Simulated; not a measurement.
# ErS, a composed functional: a self-consistent calculation at fixed positions

Program: an electronic-structure code (development build), plane waves with its own PAW datasets. The cell matches entry 1527342 of the Crystallography Open Database, at 0.983 times its volume per atom.

## Input

Lengths are in Å, energies in eV and positions fractional. Keys for the starting density, mixing and convergence are left out.

```yaml
crystal:
  lattice:
    - [0.0, 2.70559, 2.70559]
    - [2.70559, 0.0, 2.70559]
    - [2.70559, 2.70559, 0.0]
  atoms:
    - { symbol: Er, position: [0.0, 0.0, 0.0], spin: 3.0 }
    - { symbol: S, position: [0.5, 0.5, 0.5], spin: 0.0 }
kpoints:
  mp_grid: { grid: [4, 4, 4], shift: [0, 0, 0] }
magnetization:
  spin_polarized: true
scf:
  occupations: { method: fermi_dirac }
hamiltonian:
  pseudopotentials: { kind: paw }
  xc:
    exchange: pbe
    correlation: pbe
    exx: { coeff: 0.335, omega: 0.107 }
basis:
  ecutwfc: 420
```

## Result

The hybrid ran on the mesh above. Its free energy and density were then corrected to a 6×6×6 mesh, by adding the change that a PBE run showed between the two meshes.

- Free energy: -12994.5584 eV per cell, -6497.2792 eV per atom (its zero depends on the PAW datasets)
- Valence electrons: 28
- Spin: collinear
- Total spin moment of the cell: about 3.1 μB

Electrons near each atom are the smooth valence density's integral over a sphere (radii in Å: Er 1.40, S 1.32). The spheres may overlap, only waves up to 11 Å⁻¹ are summed, and the values aren't ionic charges. The spin moments are the program's own, from other spheres that don't overlap.

| Atom | Electrons | Spin moment, μB |
|---|---|---|
| Er 1 | 19.90 | 3.01 |
| S 2 | 5.61 | -0.01 |

Long-wave Fourier components of the smooth valence density, as its integral over the cell times exp(-iG·r), in electrons:

| h k l | d, Å | Re | Im |
|---|---|---|---|
| 0 0 1 | 3.124 | 11.9 | 0.00 |
| 0 1 0 | 3.124 | 11.9 | 0.00 |
| 1 0 0 | 3.124 | 11.9 | 0.00 |
| 1 1 1 | 3.124 | 11.9 | 0.00 |
| 0 1 1 | 2.706 | 15.5 | 0.00 |
| 1 0 1 | 2.706 | 15.5 | 0.00 |
| 1 1 0 | 2.706 | 15.5 | 0.00 |
| 1 2 1 | 1.913 | 10.2 | 0.00 |
| 2 1 1 | 1.913 | 10.2 | 0.00 |
| 0 1 -1 | 1.913 | 10.2 | 0.00 |
| 1 0 -1 | 1.913 | 10.2 | 0.00 |
| 1 1 2 | 1.913 | 10.2 | 0.00 |
| 1 -1 0 | 1.913 | 10.2 | 0.00 |
| 0 1 2 | 1.631 | 7.54 | 0.00 |

This state isn't known to be the ground state. An open f shell has many self-consistent states, and a run often ends in a higher one.
